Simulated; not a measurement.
# Sn4Ni4Y4, PBE: a self-consistent calculation at fixed positions

Program: an electronic-structure code (development build), plane waves with its own PAW datasets. The cell is strained, with displaced atoms. It was generated, and needn't be a real material.

## Input

Lengths are in Å, energies in eV and positions fractional. Keys for the starting density, mixing and convergence are left out.

```yaml
crystal:
  lattice:
    - [7.20446, -0.023137, 0.078663]
    - [-0.014413, 4.481213, -0.012699]
    - [0.084712, -0.021954, 7.66015]
  atoms:
    - { symbol: Sn, position: [0.325379, 0.205383, 0.425727] }
    - { symbol: Sn, position: [0.211402, 0.807028, 0.904905] }
    - { symbol: Sn, position: [0.788264, 0.228677, 0.092078] }
    - { symbol: Sn, position: [0.695422, 0.786104, 0.593156] }
    - { symbol: Ni, position: [0.189241, 0.220639, 0.112148] }
    - { symbol: Ni, position: [0.279722, 0.72076, 0.562169] }
    - { symbol: Ni, position: [0.717567, 0.236322, 0.433496] }
    - { symbol: Ni, position: [0.811587, 0.766897, 0.92677] }
    - { symbol: "Y", position: [0.959349, 0.232055, 0.689657] }
    - { symbol: "Y", position: [0.501679, 0.756014, 0.187392] }
    - { symbol: "Y", position: [0.490187, 0.223772, 0.780417] }
    - { symbol: "Y", position: [0.031913, 0.697149, 0.260046] }
kpoints:
  mp_grid: { grid: [3, 4, 3], shift: [0.5, 0.0, 0.5] }
magnetization:
  spin_polarized: false
scf:
  occupations: { method: fermi_dirac }
  lower_state_search: "off"
hamiltonian:
  pseudopotentials: { kind: paw }
  xc: pbe
basis:
  ecutwfc: 420
```

## Result

- Free energy: -62856.5171 eV per cell, -5238.0431 eV per atom (its zero depends on the PAW datasets)
- Energy extrapolated to zero smearing: -62856.4096 eV per cell
- Valence electrons: 172
- k-points at the start of the run: 19
- Spin: not polarised

Electrons near each atom are the smooth valence density's integral over a sphere (radii in Å: Sn 1.40, Ni 1.38, Y 1.40). The spheres may overlap, only waves up to 11 Å⁻¹ are summed, and the values aren't ionic charges.

| Atom | Electrons |
|---|---|
| Sn 1 | 12.55 |
| Sn 2 | 12.51 |
| Sn 3 | 12.50 |
| Sn 4 | 12.54 |
| Ni 5 | 17.69 |
| Ni 6 | 17.67 |
| Ni 7 | 17.73 |
| Ni 8 | 17.66 |
| Y 9 | 8.93 |
| Y 10 | 8.90 |
| Y 11 | 8.97 |
| Y 12 | 8.95 |

Long-wave Fourier components of the smooth valence density, as its integral over the cell times exp(-iG·r), in electrons:

| h k l | d, Å | Re | Im |
|---|---|---|---|
| 0 0 1 | 7.659 | -2.56 | -2.53 |
| 1 0 0 | 7.203 | 1.78 | 0.59 |
| 1 0 1 | 5.305 | 15.1 | -0.18 |
| 1 0 -1 | 5.191 | 25.3 | 3.61 |
| 0 1 0 | 4.481 | 13.6 | -0.72 |
| 0 1 -1 | 3.877 | 27.7 | 3.19 |
| 0 1 1 | 3.858 | -18.2 | 7.85 |
| 0 0 2 | 3.829 | 27.1 | -9.42 |
| 1 -1 0 | 3.816 | -6.84 | -0.04 |
| 1 1 0 | 3.794 | 3.35 | 2.16 |
| 2 0 0 | 3.602 | -54.2 | 2.59 |
| 1 -1 1 | 3.438 | 24.5 | -4.29 |
| 1 0 2 | 3.412 | -14.3 | 1.66 |
| 1 1 1 | 3.409 | -22.5 | -2.33 |

This state isn't known to be the ground state.
